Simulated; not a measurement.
# DyS2Rb, PBE +U: a self-consistent calculation at fixed positions

Program: an electronic-structure code (development build), plane waves with its own PAW datasets. The cell is strained, with displaced atoms. It was generated, and needn't be a real material.

## Input

Lengths are in Å, energies in eV and positions fractional. Keys for the starting density, mixing and convergence are left out.

```yaml
crystal:
  lattice:
    - [2.115269, 3.588549, -0.023983]
    - [-2.095887, 3.577359, -0.026964]
    - [-0.000861, -2.443902, 7.721558]
  atoms:
    - { symbol: Dy, position: [0.496989, 0.490365, 0.499203] }
    - { symbol: S, position: [0.216234, 0.235129, 0.689717] }
    - { symbol: S, position: [0.773863, 0.760009, 0.313349] }
    - { symbol: Rb, position: [0.992013, 0.001687, 0.006404] }
kpoints:
  mp_grid: { grid: [5, 5, 3], shift: [0.0, 0.5, 0.0] }
magnetization:
  spin_polarized: true
scf:
  occupations: { method: fermi_dirac }
hamiltonian:
  pseudopotentials: { kind: paw }
  xc: pbe
  hubbard:
    projectors: all-electron-ortho-atomic
    sites: [{ species: Dy, l: f, u_eff: 4.51 }]
basis:
  ecutwfc: 420
```

## Result

- Free energy: -15683.6179 eV per cell, -3920.9045 eV per atom (its zero depends on the PAW datasets)
- Energy extrapolated to zero smearing: -15683.6179 eV per cell
- Valence electrons: 41
- k-points at the start of the run: 38
- Spin: collinear
- Total spin moment of the cell: about 5.0 μB

Electrons near each atom are the smooth valence density's integral over a sphere (radii in Å: Dy 1.40, S 1.32, Rb 1.40). The spheres may overlap, only waves up to 11 Å⁻¹ are summed, and the values aren't ionic charges. The spin moments are the program's own, from other spheres that don't overlap.

| Atom | Electrons | Spin moment, μB |
|---|---|---|
| Dy 1 | 17.61 | 4.97 |
| S 2 | 5.34 | -0.01 |
| S 3 | 5.36 | -0.01 |
| Rb 4 | 7.46 | 0.00 |

Eigenvalues of the Hubbard occupation matrices (spin up; spin down):

- Dy 1 4f: 1.00 1.00 1.00 1.00 1.00 1.00 1.00; 0.01 0.01 0.01 0.02 0.03 1.00 1.00

Long-wave Fourier components of the smooth valence density, as the integral over the cell of the density times exp(-iG·r), in electrons:

| h k l | d, Å | Re | Im |
|---|---|---|---|
| 0 0 1 | 7.704 | -14.6 | -0.35 |
| 0 0 2 | 3.852 | 14.4 | -0.18 |
| 1 0 0 | 3.591 | -7.55 | 0.04 |
| 0 1 0 | 3.574 | -8.23 | -0.88 |
| 1 1 -1 | 3.548 | -7.85 | -0.58 |
| 1 0 -1 | 3.477 | 12.0 | 0.37 |
| 0 1 -1 | 3.465 | 12.2 | 0.75 |
| 1 1 0 | 3.408 | 12.0 | 0.97 |
| 1 0 1 | 3.071 | 21.7 | 0.45 |
| 1 1 -2 | 3.064 | 21.8 | 1.71 |
| 0 1 1 | 3.057 | 21.9 | 0.64 |
| 1 0 -2 | 2.868 | -5.43 | 0.54 |
| 0 1 -2 | 2.863 | -4.98 | -0.23 |
| 1 1 1 | 2.812 | -5.19 | -0.90 |

This state isn't known to be the ground state. An open f shell has many self-consistent states, and a run often ends in a higher one.
